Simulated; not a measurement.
# RhTl3, r2SCAN: a self-consistent calculation at fixed positions

Program: an electronic-structure code (development build), plane waves with its own PAW datasets. The cell is a known structure type with other elements put in, at an estimated volume. It was generated, and needn't be a real material.

## Input

Lengths are in Å, energies in eV and positions fractional. Keys for the starting density, mixing and convergence are left out.

```yaml
crystal:
  lattice:
    - [4.46847277, 0.0, 0.0]
    - [0.0, 4.46847277, 0.0]
    - [0.0, 0.0, 4.46847277]
  atoms:
    - { symbol: Rh, position: [0.0, 0.0, 0.0] }
    - { symbol: Tl, position: [0.0, 0.5, 0.5] }
    - { symbol: Tl, position: [0.5, 0.0, 0.5] }
    - { symbol: Tl, position: [0.5, 0.5, 0.0] }
kpoints:
  mp_grid: { grid: [4, 4, 4], shift: [0.5, 0.5, 0.5] }
magnetization:
  spin_polarized: false
scf:
  occupations: { method: fermi_dirac }
  lower_state_search: "off"
hamiltonian:
  pseudopotentials: { kind: paw }
  xc: r2scan
basis:
  ecutwfc: 500
```

## Result

- Free energy: -40789.5093 eV per cell, -10197.3773 eV per atom (its zero depends on the PAW datasets)
- Energy extrapolated to zero smearing: -40789.4535 eV per cell
- Valence electrons: 56
- k-points at the start of the run: 4
- Spin: not polarised

Electrons near each atom are the smooth valence density's integral over a sphere (radii in Å: Rh 1.40, Tl 1.40). The spheres may overlap, only waves up to 11 Å⁻¹ are summed, and the values aren't ionic charges.

| Atom | Electrons |
|---|---|
| Rh 1 | 16.01 |
| Tl 2 | 11.34 |
| Tl 3 | 11.34 |
| Tl 4 | 11.34 |

Long-wave Fourier components of the smooth valence density, as its integral over the cell times exp(-iG·r), in electrons:

| h k l | d, Å | Re | Im |
|---|---|---|---|
| 0 0 1 | 4.468 | 4.25 | 0.00 |
| 0 1 0 | 4.468 | 4.25 | 0.00 |
| 1 0 0 | 4.468 | 4.25 | 0.00 |
| 0 1 1 | 3.160 | 3.91 | 0.00 |
| 0 1 -1 | 3.160 | 3.91 | 0.00 |
| 1 0 1 | 3.160 | 3.91 | 0.00 |
| 1 0 -1 | 3.160 | 3.91 | 0.00 |
| 1 1 0 | 3.160 | 3.91 | 0.00 |
| 1 -1 0 | 3.160 | 3.91 | 0.00 |
| 1 1 1 | 2.580 | 26.6 | 0.00 |
| 1 1 -1 | 2.580 | 26.6 | 0.00 |
| 1 -1 1 | 2.580 | 26.6 | 0.00 |
| 1 -1 -1 | 2.580 | 26.6 | 0.00 |
| 0 0 2 | 2.234 | 21.8 | 0.00 |

This state isn't known to be the ground state.
